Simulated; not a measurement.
# Sb8Be8Na8, r2SCAN: a self-consistent calculation at fixed positions

Program: an electronic-structure code (development build), plane waves with its own PAW datasets. The cell is strained, with displaced atoms. It was generated, and needn't be a real material.

## Input

Lengths are in Å, energies in eV and positions fractional. Keys for the starting density, mixing and convergence are left out.

```yaml
crystal:
  lattice:
    - [8.212804, 0.031799, 0.253189]
    - [-4.078863, 7.352716, -0.158238]
    - [0.284716, -0.041089, 9.423584]
  atoms:
    - { symbol: Sb, position: [0.184018, 0.348161, 0.240127] }
    - { symbol: Sb, position: [0.143993, 0.787118, 0.246256] }
    - { symbol: Sb, position: [0.665138, 0.344612, 0.234719] }
    - { symbol: Sb, position: [0.664036, 0.818181, 0.229166] }
    - { symbol: Sb, position: [0.342777, 0.139594, 0.739678] }
    - { symbol: Sb, position: [0.305927, 0.659348, 0.732265] }
    - { symbol: Sb, position: [0.832575, 0.155353, 0.743927] }
    - { symbol: Sb, position: [0.8476, 0.688738, 0.752459] }
    - { symbol: Be, position: [0.170804, 0.33749, 0.75264] }
    - { symbol: Be, position: [0.166905, 0.829298, 0.742091] }
    - { symbol: Be, position: [0.668512, 0.360912, 0.743294] }
    - { symbol: Be, position: [0.64629, 0.824394, 0.759388] }
    - { symbol: Be, position: [0.284465, 0.12593, 0.235185] }
    - { symbol: Be, position: [0.334064, 0.660522, 0.235689] }
    - { symbol: Be, position: [0.821525, 0.194644, 0.254147] }
    - { symbol: Be, position: [0.841169, 0.661611, 0.258255] }
    - { symbol: Na, position: [0.023972, 0.020612, 0.006952] }
    - { symbol: Na, position: [0.027619, 0.532214, 0.986367] }
    - { symbol: Na, position: [0.494847, 0.996066, 0.982134] }
    - { symbol: Na, position: [0.475071, 0.457855, 0.988154] }
    - { symbol: Na, position: [0.98786, 0.975814, 0.510583] }
    - { symbol: Na, position: [0.017593, 0.4771, 0.507391] }
    - { symbol: Na, position: [0.464886, 0.012709, 0.503093] }
    - { symbol: Na, position: [0.502276, 0.491701, 0.515455] }
kpoints:
  mp_grid: { grid: [3, 3, 2], shift: [0.0, 0.5, 0.0] }
magnetization:
  spin_polarized: false
scf:
  occupations: { method: fermi_dirac, width: 0.0474 }
  lower_state_search: "off"
hamiltonian:
  pseudopotentials: { kind: paw }
  xc: r2scan
basis:
  ecutwfc: 500
```

## Result

- Free energy: -64652.7997 eV per cell, -2693.8667 eV per atom (its zero depends on the PAW datasets)
- Energy extrapolated to zero smearing: -64652.7997 eV per cell
- Valence electrons: 208
- k-points at the start of the run: 10
- Spin: not polarised

Electrons near each atom are the smooth valence density's integral over a sphere (radii in Å: Sb 1.40, Be 1.31, Na 1.40). The spheres may overlap, only waves up to 11 Å⁻¹ are summed, and the values aren't ionic charges.

| Atom | Electrons |
|---|---|
| Sb 1 | 13.32 |
| Sb 2 | 13.41 |
| Sb 3 | 13.33 |
| Sb 4 | 13.23 |
| Sb 5 | 13.35 |
| Sb 6 | 13.39 |
| Sb 7 | 13.25 |
| Sb 8 | 13.34 |
| Be 9 | 1.68 |
| Be 10 | 2.14 |
| Be 11 | 1.66 |
| Be 12 | 1.71 |
| Be 13 | 1.61 |
| Be 14 | 2.00 |
| Be 15 | 1.69 |
| Be 16 | 2.03 |
| Na 17 | 8.21 |
| Na 18 | 8.24 |
| Na 19 | 8.20 |
| Na 20 | 8.22 |
| Na 21 | 8.21 |
| Na 22 | 8.23 |
| Na 23 | 8.25 |
| Na 24 | 8.20 |

Long-wave Fourier components of the smooth valence density, as the integral over the cell of the density times exp(-iG·r), in electrons:

| h k l | d, Å | Re | Im |
|---|---|---|---|
| 0 0 1 | 9.410 | 1.72 | 3.91 |
| 0 1 0 | 7.368 | -2.85 | 3.46 |
| 1 0 0 | 7.191 | 2.61 | -7.32 |
| 1 -1 0 | 7.142 | -2.17 | -4.56 |
| 1 0 1 | 5.854 | 0.86 | 1.50 |
| 1 -1 1 | 5.853 | 2.44 | -3.10 |
| 0 1 -1 | 5.827 | -0.79 | -8.70 |
| 0 1 1 | 5.776 | 0.67 | 8.41 |
| 1 0 -1 | 5.583 | -1.89 | 0.27 |
| 1 -1 -1 | 5.538 | -0.10 | 3.41 |
| 0 0 2 | 4.705 | -42.8 | -12.5 |
| 1 1 0 | 4.229 | -1.05 | 12.8 |
| 1 -2 0 | 4.199 | 0.26 | -1.69 |
| 2 -1 0 | 4.101 | -0.49 | 12.8 |

This state isn't known to be the ground state.
